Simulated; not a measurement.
# Ru3TmB2, PBE: a self-consistent calculation at fixed positions

Program: an electronic-structure code (development build), plane waves with its own PAW datasets. The cell is disordered. It was generated, and needn't be a real material.

## Input

Lengths are in Å, energies in eV and positions fractional. Keys for the starting density, mixing and convergence are left out.

```yaml
crystal:
  lattice:
    - [4.463262, 0.44291, 0.491607]
    - [-1.266026, 3.925534, 0.118825]
    - [-0.594808, -0.560233, 4.246002]
  atoms:
    - { symbol: Ru, position: [0.382609, 0.377997, 0.681881] }
    - { symbol: Ru, position: [0.624035, 0.918076, 0.522724] }
    - { symbol: Ru, position: [0.889941, 0.465658, 0.404698] }
    - { symbol: Tm, position: [0.09094, 0.833313, 0.935583] }
    - { symbol: B, position: [0.588102, 0.138975, 0.070035] }
    - { symbol: B, position: [0.576521, 0.707885, 0.062483] }
kpoints:
  mp_grid: { grid: [4, 5, 4], shift: [0.0, 0.0, 0.5] }
magnetization:
  spin_polarized: false
scf:
  occupations: { method: fermi_dirac }
  lower_state_search: "off"
hamiltonian:
  pseudopotentials: { kind: paw }
  xc: pbe
basis:
  ecutwfc: 420
```

## Result

- Free energy: -30856.1974 eV per cell, -5142.6996 eV per atom (its zero depends on the PAW datasets)
- Energy extrapolated to zero smearing: -30855.9928 eV per cell
- Valence electrons: 77
- k-points at the start of the run: 40
- Spin: not polarised

Electrons near each atom are the smooth valence density's integral over a sphere (radii in Å: Ru 1.40, Tm 1.40, B 1.15). The spheres may overlap, only waves up to 11 Å⁻¹ are summed, and the values aren't ionic charges.

| Atom | Electrons |
|---|---|
| Ru 1 | 15.66 |
| Ru 2 | 15.77 |
| Ru 3 | 15.60 |
| Tm 4 | 21.42 |
| B 5 | 3.07 |
| B 6 | 3.19 |

Long-wave Fourier components of the smooth valence density, as its integral over the cell times exp(-iG·r), in electrons:

| h k l | d, Å | Re | Im |
|---|---|---|---|
| 1 0 0 | 4.408 | 3.71 | 0.21 |
| 0 0 1 | 4.312 | -6.57 | 11.8 |
| 0 1 0 | 4.029 | -0.03 | 11.3 |
| 1 -1 0 | 3.343 | -2.97 | -11.0 |
| 1 0 -1 | 3.169 | 1.01 | -10.6 |
| 0 1 -1 | 3.041 | 11.2 | 9.66 |
| 1 0 1 | 3.002 | 26.0 | -21.3 |
| 0 1 1 | 2.856 | 8.58 | 15.2 |
| 1 1 0 | 2.705 | -0.44 | 10.8 |
| 1 -1 1 | 2.657 | 6.93 | -6.08 |
| 1 -1 -1 | 2.628 | 1.34 | -29.0 |
| 1 1 -1 | 2.373 | 34.0 | -1.37 |
| 1 1 1 | 2.217 | 8.07 | 11.7 |
| 2 0 0 | 2.204 | 7.90 | -5.82 |

This state isn't known to be the ground state.
